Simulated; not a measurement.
# Y4F12, r2SCAN: a self-consistent calculation at fixed positions

Program: an electronic-structure code (development build), plane waves with its own PAW datasets. The cell is strained, with displaced atoms. It was generated, and needn't be a real material.

## Input

Lengths are in Å, energies in eV and positions fractional. Keys for the starting density, mixing and convergence are left out.

```yaml
crystal:
  lattice:
    - [6.490543, -0.037703, -0.155968]
    - [-0.040653, 6.943211, 0.060722]
    - [-0.10785, 0.038942, 4.375837]
  atoms:
    - { symbol: "Y", position: [0.376074, 0.225861, 0.077599] }
    - { symbol: "Y", position: [0.158099, 0.747977, 0.575768] }
    - { symbol: "Y", position: [0.873837, 0.21324, 0.465222] }
    - { symbol: "Y", position: [0.671868, 0.739754, 0.968745] }
    - { symbol: F, position: [0.164089, 0.063687, 0.333124] }
    - { symbol: F, position: [0.337403, 0.934146, 0.915576] }
    - { symbol: F, position: [0.660208, 0.455619, 0.154914] }
    - { symbol: F, position: [0.840933, 0.566608, 0.619459] }
    - { symbol: F, position: [0.841787, 0.937698, 0.612824] }
    - { symbol: F, position: [0.686186, 0.077485, 0.1423] }
    - { symbol: F, position: [0.349023, 0.57647, 0.914211] }
    - { symbol: F, position: [0.181483, 0.429771, 0.359443] }
    - { symbol: F, position: [0.508843, 0.277411, 0.577169] }
    - { symbol: F, position: [0.986202, 0.75124, 0.10716] }
    - { symbol: F, position: [0.005568, 0.25376, 0.941059] }
    - { symbol: F, position: [0.472894, 0.735864, 0.391798] }
kpoints:
  mp_grid: { grid: [3, 3, 4], shift: [0.0, 0.5, 0.5] }
magnetization:
  spin_polarized: false
scf:
  occupations: { method: fermi_dirac, width: 0.0177 }
  lower_state_search: "off"
hamiltonian:
  pseudopotentials: { kind: paw }
  xc: r2scan
basis:
  ecutwfc: 500
```

## Result

- Free energy: -25190.4687 eV per cell, -1574.4043 eV per atom (its zero depends on the PAW datasets)
- Energy extrapolated to zero smearing: -25190.4687 eV per cell
- Valence electrons: 128
- k-points at the start of the run: 18
- Spin: not polarised

Electrons near each atom are the smooth valence density's integral over a sphere (radii in Å: Y 1.40, F 0.96). The spheres may overlap, only waves up to 11 Å⁻¹ are summed, and the values aren't ionic charges.

| Atom | Electrons |
|---|---|
| Y 1 | 8.83 |
| Y 2 | 8.74 |
| Y 3 | 8.99 |
| Y 4 | 8.85 |
| F 5 | 6.82 |
| F 6 | 6.80 |
| F 7 | 6.79 |
| F 8 | 6.76 |
| F 9 | 6.83 |
| F 10 | 6.83 |
| F 11 | 6.78 |
| F 12 | 6.76 |
| F 13 | 6.75 |
| F 14 | 6.80 |
| F 15 | 6.77 |
| F 16 | 6.76 |

Long-wave Fourier components of the smooth valence density, as its integral over the cell times exp(-iG·r), in electrons:

| h k l | d, Å | Re | Im |
|---|---|---|---|
| 0 1 0 | 6.942 | 0.48 | 0.98 |
| 1 0 0 | 6.484 | 0.54 | 0.10 |
| 1 -1 0 | 4.765 | 3.86 | -0.03 |
| 1 1 0 | 4.713 | 4.51 | -0.01 |
| 0 0 1 | 4.372 | 2.12 | -8.63 |
| 0 1 1 | 3.728 | -8.34 | 0.67 |
| 1 0 -1 | 3.709 | -9.07 | -3.57 |
| 0 1 -1 | 3.671 | 10.4 | 2.96 |
| 1 0 1 | 3.546 | -12.6 | 1.06 |
| 0 2 0 | 3.471 | -14.4 | -6.27 |
| 1 -1 -1 | 3.300 | 4.26 | 1.89 |
| 1 1 -1 | 3.243 | -7.85 | -4.71 |
| 2 0 0 | 3.242 | -4.88 | 5.71 |
| 1 1 1 | 3.168 | -9.74 | -3.58 |

This state isn't known to be the ground state.
